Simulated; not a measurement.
# Sr2O6NH3, r2SCAN: a self-consistent calculation at fixed positions

Program: an electronic-structure code (development build), plane waves with its own PAW datasets. The cell is strained, with displaced atoms. It was generated, and needn't be a real material.

## Input

Lengths are in Å, energies in eV and positions fractional. Keys for the starting density, mixing and convergence are left out.

```yaml
crystal:
  lattice:
    - [3.244885, 5.669635, 0.062763]
    - [-3.322393, 5.714384, 0.155772]
    - [-0.050119, 0.067989, 3.605539]
  atoms:
    - { symbol: Sr, position: [0.666584, 0.67724, 0.996014] }
    - { symbol: Sr, position: [0.34256, 0.319536, 0.961444] }
    - { symbol: O, position: [0.007444, 0.211122, 0.983505] }
    - { symbol: O, position: [0.18616, 0.812262, 0.974479] }
    - { symbol: O, position: [0.816819, 0.999122, 0.008096] }
    - { symbol: "N", position: [0.993635, 0.01021, 0.000461] }
    - { symbol: O, position: [0.46218, 0.007136, 0.48794] }
    - { symbol: O, position: [0.997666, 0.538139, 0.52574] }
    - { symbol: O, position: [0.541176, 0.465137, 0.489025] }
    - { symbol: H, position: [0.31893, 0.003437, 0.491478] }
    - { symbol: H, position: [0.012782, 0.681789, 0.519462] }
    - { symbol: H, position: [0.682383, 0.314765, 0.518802] }
kpoints:
  mp_grid: { grid: [3, 3, 5], shift: [0.0, 0.5, 0.5] }
magnetization:
  spin_polarized: false
scf:
  occupations: { method: fermi_dirac, width: 0.1499 }
  lower_state_search: "off"
hamiltonian:
  pseudopotentials: { kind: paw }
  xc: r2scan
basis:
  ecutwfc: 500
```

## Result

- Free energy: -10958.3408 eV per cell, -913.1951 eV per atom (its zero depends on the PAW datasets)
- Energy extrapolated to zero smearing: -10958.3407 eV per cell
- Valence electrons: 64
- k-points at the start of the run: 23
- Spin: not polarised

Electrons near each atom are the smooth valence density's integral over a sphere (radii in Å: Sr 1.40, O 0.95, N 1.02, H 0.66). The spheres may overlap, only waves up to 11 Å⁻¹ are summed, and the values aren't ionic charges.

| Atom | Electrons |
|---|---|
| Sr 1 | 8.04 |
| Sr 2 | 8.06 |
| O 3 | 5.77 |
| O 4 | 5.92 |
| O 5 | 6.13 |
| N 6 | 6.49 |
| O 7 | 5.90 |
| O 8 | 5.82 |
| O 9 | 5.86 |
| H 10 | 1.12 |
| H 11 | 0.99 |
| H 12 | 1.09 |

Long-wave Fourier components of the smooth valence density, as its integral over the cell times exp(-iG·r), in electrons:

| h k l | d, Å | Re | Im |
|---|---|---|---|
| 0 1 0 | 5.718 | 1.13 | -0.73 |
| 1 1 0 | 5.689 | -0.61 | -0.31 |
| 1 0 0 | 5.655 | 0.79 | 0.19 |
| 0 0 1 | 3.603 | 12.1 | 2.70 |
| 1 2 0 | 3.302 | 6.58 | 1.02 |
| 1 -1 0 | 3.283 | 7.37 | -0.99 |
| 2 1 0 | 3.266 | 7.09 | 0.07 |
| 0 1 1 | 3.109 | 11.0 | -1.42 |
| 1 1 1 | 3.097 | 8.80 | -0.93 |
| 1 0 -1 | 3.045 | 8.71 | -1.35 |
| 1 0 1 | 3.031 | 12.0 | 1.45 |
| 1 1 -1 | 2.993 | 9.76 | 0.30 |
| 0 1 -1 | 2.990 | 9.92 | 1.05 |
| 0 2 0 | 2.859 | 6.80 | 0.00 |

This state isn't known to be the ground state.
